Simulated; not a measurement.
# TiSbNi, PBE: a self-consistent calculation at fixed positions

Program: an electronic-structure code (development build), plane waves with its own PAW datasets. The cell is disordered. It was generated, and needn't be a real material.

## Input

Lengths are in Å, energies in eV and positions fractional. Keys for the starting density, mixing and convergence are left out.

```yaml
crystal:
  lattice:
    - [3.450442, -0.650048, 0.17446]
    - [0.379162, 4.168845, 0.532867]
    - [0.934824, -0.688651, 3.891165]
  atoms:
    - { symbol: Ti, position: [0.588629, 0.081682, 0.108531] }
    - { symbol: Sb, position: [0.227935, 0.780626, 0.716095] }
    - { symbol: Ni, position: [0.782708, 0.418433, 0.542162] }
kpoints:
  mp_grid: { grid: [5, 4, 5], shift: [0.5, 0.5, 0.5] }
magnetization:
  spin_polarized: false
scf:
  occupations: { method: fermi_dirac }
  lower_state_search: "off"
hamiltonian:
  pseudopotentials: { kind: paw }
  xc: pbe
basis:
  ecutwfc: 420
```

## Result

- Free energy: -14823.0957 eV per cell, -4941.0319 eV per atom (its zero depends on the PAW datasets)
- Energy extrapolated to zero smearing: -14823.0556 eV per cell
- Valence electrons: 45
- k-points at the start of the run: 50
- Spin: not polarised

Electrons near each atom are the smooth valence density's integral over a sphere (radii in Å: Ti 1.40, Sb 1.40, Ni 1.38). The spheres may overlap, only waves up to 11 Å⁻¹ are summed, and the values aren't ionic charges.

| Atom | Electrons |
|---|---|
| Ti 1 | 10.92 |
| Sb 2 | 13.42 |
| Ni 3 | 17.74 |

Long-wave Fourier components of the smooth valence density, as its integral over the cell times exp(-iG·r), in electrons:

| h k l | d, Å | Re | Im |
|---|---|---|---|
| 0 1 0 | 4.203 | -3.45 | -1.08 |
| 0 0 1 | 3.867 | -10.1 | 8.94 |
| 1 0 0 | 3.336 | -2.43 | 8.57 |
| 1 0 1 | 3.021 | -0.21 | -2.27 |
| 0 1 1 | 2.848 | 6.98 | -3.35 |
| 0 1 -1 | 2.845 | 24.1 | 7.17 |
| 1 -1 0 | 2.728 | -23.0 | -12.1 |
| 1 -1 1 | 2.546 | 9.63 | 4.55 |
| 1 1 0 | 2.512 | 8.31 | -6.75 |
| 1 1 1 | 2.370 | -0.56 | 24.5 |
| 1 0 -1 | 2.215 | -11.2 | -11.5 |
| 0 2 0 | 2.102 | 2.63 | 7.22 |
| 1 -1 -1 | 2.007 | -0.02 | 12.3 |
| 1 0 2 | 1.950 | 5.44 | 16.6 |

This state isn't known to be the ground state.
